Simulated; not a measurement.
# LaI2Ca3NP, r2SCAN: a self-consistent calculation at fixed positions

Program: an electronic-structure code (development build), plane waves with its own PAW datasets. The cell is a stack of two films. It was generated, and needn't be a real material.

## Input

Lengths are in Å, energies in eV and positions fractional. Keys for the starting density, mixing and convergence are left out.

```yaml
crystal:
  lattice:
    - [4.258891, -0.019044, 0.009176]
    - [0.019044, -4.261596, -0.002599]
    - [0.025551, 0.007237, 12.082534]
  atoms:
    - { symbol: La, position: [0.266638, 0.957856, 0.241267] }
    - { symbol: I, position: [0.762984, 0.471116, 0.368108] }
    - { symbol: I, position: [0.781064, 0.481139, 0.101698] }
    - { symbol: Ca, position: [0.40388, 0.516189, 0.629313] }
    - { symbol: Ca, position: [0.936251, 0.529861, 0.865601] }
    - { symbol: Ca, position: [0.894319, 0.023884, 0.63797] }
    - { symbol: "N", position: [0.905888, 0.506384, 0.629123] }
    - { symbol: P, position: [0.402385, 0.012992, 0.863933] }
kpoints:
  mp_grid: { grid: [4, 4, 2], shift: [0.0, 0.0, 0.0] }
magnetization:
  spin_polarized: false
scf:
  occupations: { method: methfessel_paxton, width: 0.0381 }
  lower_state_search: "off"
hamiltonian:
  pseudopotentials: { kind: paw }
  xc: r2scan
basis:
  ecutwfc: 500
```

## Result

- Free energy: -27935.8386 eV per cell, -3491.9798 eV per atom (its zero depends on the PAW datasets)
- Energy extrapolated to zero smearing: -27935.8383 eV per cell
- Valence electrons: 85
- k-points at the start of the run: 20
- Spin: not polarised

Electrons near each atom are the smooth valence density's integral over a sphere (radii in Å: La 1.40, I 1.40, Ca 1.40, N 1.02, P 1.39). The spheres may overlap, only waves up to 11 Å⁻¹ are summed, and the values aren't ionic charges.

| Atom | Electrons |
|---|---|
| La 1 | 8.15 |
| I 2 | 15.16 |
| I 3 | 15.18 |
| Ca 4 | 8.88 |
| Ca 5 | 8.45 |
| Ca 6 | 8.89 |
| N 7 | 4.98 |
| P 8 | 4.29 |

Long-wave Fourier components of the smooth valence density, as its integral over the cell times exp(-iG·r), in electrons:

| h k l | d, Å | Re | Im |
|---|---|---|---|
| 0 0 1 | 12.082 | -3.98 | -3.40 |
| 0 0 2 | 6.041 | -8.83 | -9.28 |
| 0 1 0 | 4.261 | -27.8 | -1.28 |
| 1 0 0 | 4.259 | 10.4 | 23.1 |
| 0 0 3 | 4.027 | 11.1 | 3.08 |
| 1 0 1 | 4.022 | 9.41 | 3.97 |
| 0 1 -1 | 4.020 | 1.18 | -3.81 |
| 0 1 1 | 4.017 | -2.06 | 6.16 |
| 1 0 -1 | 4.011 | -6.14 | -4.03 |
| 1 0 2 | 3.488 | 0.43 | 5.92 |
| 0 1 -2 | 3.484 | -7.01 | -1.23 |
| 0 1 2 | 3.480 | -7.35 | -1.78 |
| 1 0 -2 | 3.474 | -0.39 | 7.07 |
| 1 1 0 | 3.026 | 0.63 | -22.7 |

This state isn't known to be the ground state.
